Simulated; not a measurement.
# Fe6Ge6I, PBE: a self-consistent calculation at fixed positions

Program: an electronic-structure code (development build), plane waves with its own PAW datasets. The cell is a known structure type with other elements put in, then strained and with its atoms displaced. It was generated, and needn't be a real material.

## Input

Lengths are in Å, energies in eV and positions fractional. Keys for the starting density, mixing and convergence are left out.

```yaml
crystal:
  lattice:
    - [2.730113, 4.695101, -0.024894]
    - [-2.546344, 4.589002, 0.037477]
    - [-0.099027, 0.011535, 8.485845]
  atoms:
    - { symbol: Fe, position: [0.439462, 0.521802, 0.254571] }
    - { symbol: Fe, position: [0.562997, 0.976844, 0.234058] }
    - { symbol: Fe, position: [0.964086, 0.511036, 0.249228] }
    - { symbol: Fe, position: [0.957401, 0.532886, 0.750314] }
    - { symbol: Fe, position: [0.491028, 0.049246, 0.729827] }
    - { symbol: Fe, position: [0.471668, 0.487849, 0.753559] }
    - { symbol: Ge, position: [0.350882, 0.311691, 0.991475] }
    - { symbol: Ge, position: [0.650512, 0.676962, 0.979376] }
    - { symbol: I, position: [0.886884, 0.075555, 0.996746] }
    - { symbol: Ge, position: [0.999083, 0.02404, 0.339261] }
    - { symbol: Ge, position: [0.013807, 0.000936, 0.677591] }
    - { symbol: Ge, position: [0.387305, 0.331724, 0.490791] }
    - { symbol: Ge, position: [0.687018, 0.721746, 0.477983] }
kpoints:
  mp_grid: { grid: [4, 4, 2], shift: [0.0, 0.5, 0.5] }
magnetization:
  spin_polarized: false
scf:
  occupations: { method: fermi_dirac }
  lower_state_search: "off"
hamiltonian:
  pseudopotentials: { kind: paw }
  xc: pbe
basis:
  ecutwfc: 420
```

## Result

- Free energy: -60159.1417 eV per cell, -4627.6263 eV per atom (its zero depends on the PAW datasets)
- Energy extrapolated to zero smearing: -60158.7643 eV per cell
- Valence electrons: 197
- k-points at the start of the run: 16
- Spin: not polarised

Electrons near each atom are the smooth valence density's integral over a sphere (radii in Å: Fe 1.40, Ge 1.40, I 1.40). The spheres may overlap, only waves up to 11 Å⁻¹ are summed, and the values aren't ionic charges.

| Atom | Electrons |
|---|---|
| Fe 1 | 15.66 |
| Fe 2 | 15.93 |
| Fe 3 | 15.71 |
| Fe 4 | 15.63 |
| Fe 5 | 15.89 |
| Fe 6 | 15.88 |
| Ge 7 | 13.15 |
| Ge 8 | 13.05 |
| I 9 | 15.18 |
| Ge 10 | 12.80 |
| Ge 11 | 12.83 |
| Ge 12 | 13.03 |
| Ge 13 | 13.01 |

Long-wave Fourier components of the smooth valence density, as its integral over the cell times exp(-iG·r), in electrons:

| h k l | d, Å | Re | Im |
|---|---|---|---|
| 0 0 1 | 8.484 | 2.45 | 0.79 |
| 1 0 0 | 4.665 | -19.8 | 14.6 |
| 1 1 0 | 4.639 | -14.9 | 15.7 |
| 0 1 0 | 4.507 | -10.2 | -4.39 |
| 0 0 2 | 4.242 | -34.4 | 5.62 |
| 1 0 -1 | 4.121 | -4.97 | 7.48 |
| 1 1 1 | 4.076 | 0.55 | 0.07 |
| 1 1 -1 | 4.065 | 3.27 | -2.27 |
| 1 0 1 | 4.055 | 2.60 | 5.00 |
| 0 1 1 | 4.017 | 4.13 | -5.35 |
| 0 1 -1 | 3.945 | -7.57 | -5.80 |
| 1 0 -2 | 3.169 | -0.41 | 5.10 |
| 1 1 2 | 3.136 | 6.31 | 2.61 |
| 1 1 -2 | 3.125 | 0.01 | -4.56 |

This state isn't known to be the ground state.
